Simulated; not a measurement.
# Ti2P2, PBE: a self-consistent calculation at fixed positions

Program: an electronic-structure code (development build), plane waves with its own PAW datasets. The cell is a known structure type with other elements put in, at an estimated volume. It was generated, and needn't be a real material.

## Input

Lengths are in Å, energies in eV and positions fractional. Keys for the starting density, mixing and convergence are left out.

```yaml
crystal:
  lattice:
    - [5.20485306, 2.60242653, 2.60242653]
    - [2.60242653, 5.20485306, 2.60242653]
    - [2.60242653, 2.60242653, 5.20485306]
  atoms:
    - { symbol: Ti, position: [0.0, 0.0, 0.0], spin: 1.0 }
    - { symbol: Ti, position: [0.5, 0.5, 0.5], spin: 1.0 }
    - { symbol: P, position: [0.25, 0.25, 0.25] }
    - { symbol: P, position: [0.75, 0.75, 0.75] }
kpoints:
  mp_grid: { grid: [6, 6, 6], shift: [0.5, 0.5, 0.5] }
magnetization:
  spin_polarized: true
scf:
  occupations: { method: gaussian, width: 0.0126 }
hamiltonian:
  pseudopotentials: { kind: paw }
  xc: pbe
basis:
  ecutwfc: 420
```

## Result

- Free energy: -6514.7955 eV per cell, -1628.6989 eV per atom (its zero depends on the PAW datasets)
- Energy extrapolated to zero smearing: -6514.7954 eV per cell
- Valence electrons: 34
- k-points at the start of the run: 28
- Spin: collinear
- Total spin moment of the cell: about 0.1 μB

Electrons near each atom are the smooth valence density's integral over a sphere (radii in Å: Ti 1.40, P 1.39). The spheres may overlap, only waves up to 11 Å⁻¹ are summed, and the values aren't ionic charges. The spin moments are the program's own, from other spheres that don't overlap.

| Atom | Electrons | Spin moment, μB |
|---|---|---|
| Ti 1 | 10.78 | 0.05 |
| Ti 2 | 10.78 | 0.05 |
| P 3 | 4.66 | 0.00 |
| P 4 | 4.66 | 0.00 |

Long-wave Fourier components of the smooth valence density, as the integral over the cell of the density times exp(-iG·r), in electrons:

| h k l | d, Å | Re | Im |
|---|---|---|---|
| 1 1 0 | 3.005 | 10.9 | 0.00 |
| 0 1 1 | 3.005 | 10.9 | 0.00 |
| 1 0 1 | 3.005 | 10.9 | 0.00 |
| 2 2 2 | 3.005 | 10.9 | 0.00 |
| 1 2 1 | 2.602 | 15.2 | 0.00 |
| 2 1 1 | 2.602 | 15.2 | 0.00 |
| 1 1 2 | 2.602 | 15.2 | 0.00 |
| 1 -1 0 | 1.840 | 8.80 | 0.00 |
| 0 1 -1 | 1.840 | 8.80 | 0.00 |
| 1 0 -1 | 1.840 | 8.80 | 0.00 |
| 3 3 2 | 1.840 | 8.82 | 0.00 |
| 2 3 3 | 1.840 | 8.82 | 0.00 |
| 3 2 3 | 1.840 | 8.82 | 0.00 |
| 2 3 1 | 1.569 | 6.98 | 0.00 |

This state isn't known to be the ground state.
